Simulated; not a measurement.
# Ni5Ce, a composed functional: a self-consistent calculation at fixed positions

Program: an electronic-structure code (development build), plane waves with its own PAW datasets. The cell matches entry 1525104 of the Crystallography Open Database, at 0.987 times its volume per atom.

## Input

Lengths are in Å, energies in eV and positions fractional. Keys for the starting density, mixing and convergence are left out.

```yaml
crystal:
  lattice:
    - [4.83957361, 0.0, 0.0]
    - [-2.41978681, 4.19119025, 0.0]
    - [0.0, 0.0, 3.97920497]
  atoms:
    - { symbol: Ni, position: [0.5, 0.0, 0.5] }
    - { symbol: Ni, position: [0.5, 0.5, 0.5] }
    - { symbol: Ni, position: [0.0, 0.5, 0.5] }
    - { symbol: Ce, position: [0.0, 0.0, 0.0] }
    - { symbol: Ni, position: [0.3333, 0.6667, 0.0] }
    - { symbol: Ni, position: [0.6666, 0.3333, 0.0] }
kpoints:
  mp_grid: { grid: [4, 4, 5], shift: [0.0, 0.0, 0.0] }
magnetization:
  spin_polarized: false
scf:
  occupations: { method: cold, width: 0.0108 }
  lower_state_search: "off"
hamiltonian:
  pseudopotentials: { kind: paw }
  xc: { exchange: rpbe, correlation: lyp }
basis:
  ecutwfc: 420
```

## Result

- Free energy: -35806.7035 eV per cell, -5967.7839 eV per atom (its zero depends on the PAW datasets)
- Energy extrapolated to zero smearing: -35806.7034 eV per cell
- Valence electrons: 102
- k-points at the start of the run: 21
- Spin: not polarised

Electrons near each atom are the smooth valence density's integral over a sphere (radii in Å: Ni 1.38, Ce 1.40). The spheres may overlap, only waves up to 11 Å⁻¹ are summed, and the values aren't ionic charges.

| Atom | Electrons |
|---|---|
| Ni 1 | 18.02 |
| Ni 2 | 18.02 |
| Ni 3 | 18.02 |
| Ce 4 | 9.49 |
| Ni 5 | 18.03 |
| Ni 6 | 18.03 |

Long-wave Fourier components of the smooth valence density, as its integral over the cell times exp(-iG·r), in electrons:

| h k l | d, Å | Re | Im |
|---|---|---|---|
| 1 0 0 | 4.191 | -23.9 | 0.00 |
| 1 -1 0 | 4.191 | -23.9 | 0.00 |
| 0 1 0 | 4.191 | -23.8 | 0.00 |
| 0 0 1 | 3.979 | -8.42 | 0.00 |
| 1 0 1 | 2.886 | 4.27 | 0.00 |
| 1 0 -1 | 2.886 | 4.27 | 0.00 |
| 1 -1 1 | 2.886 | 4.27 | 0.00 |
| 1 -1 -1 | 2.886 | 4.27 | 0.00 |
| 0 1 1 | 2.886 | 4.28 | 0.00 |
| 0 1 -1 | 2.886 | 4.28 | 0.00 |
| 2 -1 0 | 2.420 | 14.8 | 0.02 |
| 1 1 0 | 2.420 | 14.8 | 0.01 |
| 1 -2 0 | 2.420 | 14.8 | 0.01 |
| 2 0 0 | 2.096 | 23.5 | -0.01 |

This state isn't known to be the ground state.
